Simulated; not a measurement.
# SnKI6, BLYP: a self-consistent calculation at fixed positions

Program: an electronic-structure code (development build), plane waves with its own PAW datasets. The cell is a crystal's, with a point defect. It was generated, and needn't be a real material.

## Input

Lengths are in Å, energies in eV and positions fractional. Keys for the starting density, mixing and convergence are left out.

```yaml
crystal:
  lattice:
    - [-0.005915, 5.699598, 5.696187]
    - [5.681216, 0.000783, 5.689489]
    - [5.680892, 5.692576, 0.001107]
  atoms:
    - { symbol: Sn, position: [0.978821, 0.989486, 0.022759] }
    - { symbol: K, position: [0.751471, 0.734885, 0.765305] }
    - { symbol: I, position: [0.761275, 0.24471, 0.246681] }
    - { symbol: I, position: [0.260436, 0.740207, 0.241594] }
    - { symbol: I, position: [0.254886, 0.750471, 0.739657] }
    - { symbol: I, position: [0.746007, 0.246426, 0.762462] }
    - { symbol: I, position: [0.250882, 0.242525, 0.74049] }
    - { symbol: I, position: [0.74547, 0.74819, 0.2636] }
kpoints:
  mp_grid: { grid: [3, 3, 3], shift: [0.0, 0.5, 0.5] }
magnetization:
  spin_polarized: false
scf:
  occupations: { method: gaussian, width: 0.0194 }
  lower_state_search: "off"
hamiltonian:
  pseudopotentials: { kind: paw }
  xc: blyp
basis:
  ecutwfc: 420
```

## Result

- Free energy: -52771.8173 eV per cell, -6596.4772 eV per atom (its zero depends on the PAW datasets)
- Energy extrapolated to zero smearing: -52771.8140 eV per cell
- Valence electrons: 125
- k-points at the start of the run: 14
- Spin: not polarised

Electrons near each atom are the smooth valence density's integral over a sphere (radii in Å: Sn 1.40, K 1.40, I 1.40). The spheres may overlap, only waves up to 11 Å⁻¹ are summed, and the values aren't ionic charges.

| Atom | Electrons |
|---|---|
| Sn 1 | 12.20 |
| K 2 | 7.77 |
| I 3 | 15.10 |
| I 4 | 15.07 |
| I 5 | 15.04 |
| I 6 | 15.08 |
| I 7 | 15.04 |
| I 8 | 15.11 |

Long-wave Fourier components of the smooth valence density, as its integral over the cell times exp(-iG·r), in electrons:

| h k l | d, Å | Re | Im |
|---|---|---|---|
| 1 0 0 | 6.579 | 10.8 | 9.00 |
| 1 1 1 | 6.569 | 14.7 | -6.74 |
| 0 1 0 | 6.568 | 11.8 | 8.20 |
| 0 0 1 | 6.568 | 11.8 | 5.73 |
| 1 0 1 | 5.696 | 33.0 | 1.33 |
| 1 1 0 | 5.692 | 32.9 | 0.09 |
| 0 1 1 | 5.684 | 32.9 | -1.25 |
| 2 1 1 | 4.029 | -9.15 | 0.01 |
| 1 -1 0 | 4.026 | -8.90 | 2.78 |
| 1 0 -1 | 4.024 | -9.32 | 4.81 |
| 0 1 -1 | 4.024 | -9.21 | 0.16 |
| 1 1 2 | 4.021 | -9.08 | -2.33 |
| 1 2 1 | 4.020 | -8.99 | 1.03 |
| 2 0 1 | 3.436 | 11.1 | -4.54 |

This state isn't known to be the ground state.
